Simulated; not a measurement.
# Sr2I3Co, r2SCAN with spin-orbit coupling: a self-consistent calculation at fixed positions

Program: an electronic-structure code (development build), plane waves with its own PAW datasets. The cell is a known structure type with other elements put in, at an estimated volume. It was generated, and needn't be a real material.

## Input

Lengths are in Å, energies in eV and positions fractional. Keys for the starting density, mixing and convergence are left out.

```yaml
crystal:
  lattice:
    - [3.124975, 3.201673, 0.0]
    - [3.124975, -3.201673, 0.0]
    - [1.977684, 0.0, -13.983445]
  atoms:
    - { symbol: Sr, position: [0.433, 0.433, 0.728] }
    - { symbol: Sr, position: [0.567, 0.567, 0.272] }
    - { symbol: I, position: [0.0, 0.0, 0.657] }
    - { symbol: I, position: [0.0, 0.0, 0.343] }
    - { symbol: Co, position: [0.0, 0.0, 0.5] }
    - { symbol: I, position: [0.5, 0.5, 0.5] }
kpoints:
  mp_grid: { grid: [4, 4, 2], shift: [0.0, 0.0, 0.5] }
magnetization:
  noncollinear: true
  spin_orbit: true
scf:
  occupations: { method: gaussian, width: 0.1178 }
hamiltonian:
  pseudopotentials: { kind: paw_fr }
  xc: r2scan
basis:
  ecutwfc: 500
```

## Result

- Free energy: -34780.7851 eV per cell, -5796.7975 eV per atom (its zero depends on the PAW datasets)
- Energy extrapolated to zero smearing: -34780.7628 eV per cell
- Valence electrons: 88
- k-points at the start of the run: 10
- Spin: spinor wavefunctions, with every site's spin moment under 0.01 μB

Electrons near each atom are the smooth valence density's integral over a sphere (radii in Å: Sr 1.40, I 1.40, Co 1.39). The spheres may overlap, only waves up to 11 Å⁻¹ are summed, and the values aren't ionic charges.

| Atom | Electrons |
|---|---|
| Sr 1 | 8.01 |
| Sr 2 | 8.01 |
| I 3 | 15.36 |
| I 4 | 15.36 |
| Co 5 | 17.03 |
| I 6 | 15.16 |

Long-wave Fourier components of the smooth valence density, as its integral over the cell times exp(-iG·r), in electrons:

| h k l | d, Å | Re | Im |
|---|---|---|---|
| 0 0 1 | 13.983 | -54.1 | 0.00 |
| 0 0 2 | 6.992 | 3.83 | 0.00 |
| 0 0 3 | 4.661 | 3.71 | 0.00 |
| 0 1 0 | 4.450 | 16.0 | 0.00 |
| 1 0 0 | 4.450 | 16.0 | 0.00 |
| 0 1 1 | 4.369 | -9.11 | 0.00 |
| 1 0 1 | 4.369 | -9.11 | 0.00 |
| 0 1 -1 | 4.122 | -19.0 | 0.00 |
| 1 0 -1 | 4.122 | -19.0 | 0.00 |
| 0 1 2 | 3.938 | 1.20 | 0.00 |
| 1 0 2 | 3.938 | 1.20 | 0.00 |
| 0 1 -2 | 3.594 | 3.98 | 0.00 |
| 1 0 -2 | 3.594 | 3.98 | 0.00 |
| 0 0 4 | 3.496 | 18.7 | 0.00 |

A later search on this cell and these settings reached a lower state, so the state above isn't the ground state.
